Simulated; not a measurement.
# MnI2, PBE: a self-consistent calculation at fixed positions

Program: an electronic-structure code (development build), plane waves with its own PAW datasets. The cell matches entry 9009110 of the Crystallography Open Database, at 1.046 times its volume per atom.

## Input

Lengths are in Å, energies in eV and positions fractional. Keys for the starting density, mixing and convergence are left out.

```yaml
crystal:
  lattice:
    - [4.22313, 0.0, 0.0]
    - [-2.111565, 3.657343, 0.0]
    - [0.0, 0.0, 6.923498]
  atoms:
    - { symbol: Mn, position: [0.0, 0.0, 0.0] }
    - { symbol: I, position: [0.33333, 0.66667, 0.25] }
    - { symbol: I, position: [0.66667, 0.33333, 0.75] }
kpoints:
  mp_grid: { grid: [5, 5, 3], shift: [0.0, 0.0, 0.0] }
magnetization:
  spin_polarized: false
scf:
  occupations: { method: fermi_dirac }
  lower_state_search: "off"
hamiltonian:
  pseudopotentials: { kind: paw }
  xc: pbe
basis:
  ecutwfc: 420
```

## Result

- Free energy: -18923.1469 eV per cell, -6307.7156 eV per atom (its zero depends on the PAW datasets)
- Energy extrapolated to zero smearing: -18923.0169 eV per cell
- Valence electrons: 49
- k-points at the start of the run: 12
- Spin: not polarised

Electrons near each atom are the smooth valence density's integral over a sphere (radii in Å: Mn 1.40, I 1.40). The spheres may overlap, only waves up to 11 Å⁻¹ are summed, and the values aren't ionic charges.

| Atom | Electrons |
|---|---|
| Mn 1 | 13.84 |
| I 2 | 15.00 |
| I 3 | 15.00 |

Long-wave Fourier components of the smooth valence density, as its integral over the cell times exp(-iG·r), in electrons:

| h k l | d, Å | Re | Im |
|---|---|---|---|
| 0 0 1 | 6.923 | 13.8 | 0.00 |
| 0 1 0 | 3.657 | -0.23 | 0.00 |
| 1 0 0 | 3.657 | -0.23 | 0.00 |
| 1 -1 0 | 3.657 | -0.23 | 0.00 |
| 0 0 2 | 3.462 | -11.4 | 0.00 |
| 0 1 1 | 3.234 | 29.3 | 0.00 |
| 0 1 -1 | 3.234 | -7.80 | 0.00 |
| 1 0 1 | 3.234 | -7.80 | 0.00 |
| 1 0 -1 | 3.234 | 29.3 | 0.00 |
| 1 -1 1 | 3.234 | 29.3 | 0.00 |
| 1 -1 -1 | 3.234 | -7.80 | 0.00 |
| 0 1 2 | 2.514 | 17.6 | 0.00 |
| 0 1 -2 | 2.514 | 17.7 | 0.00 |
| 1 0 2 | 2.514 | 17.7 | 0.00 |

This state isn't known to be the ground state.
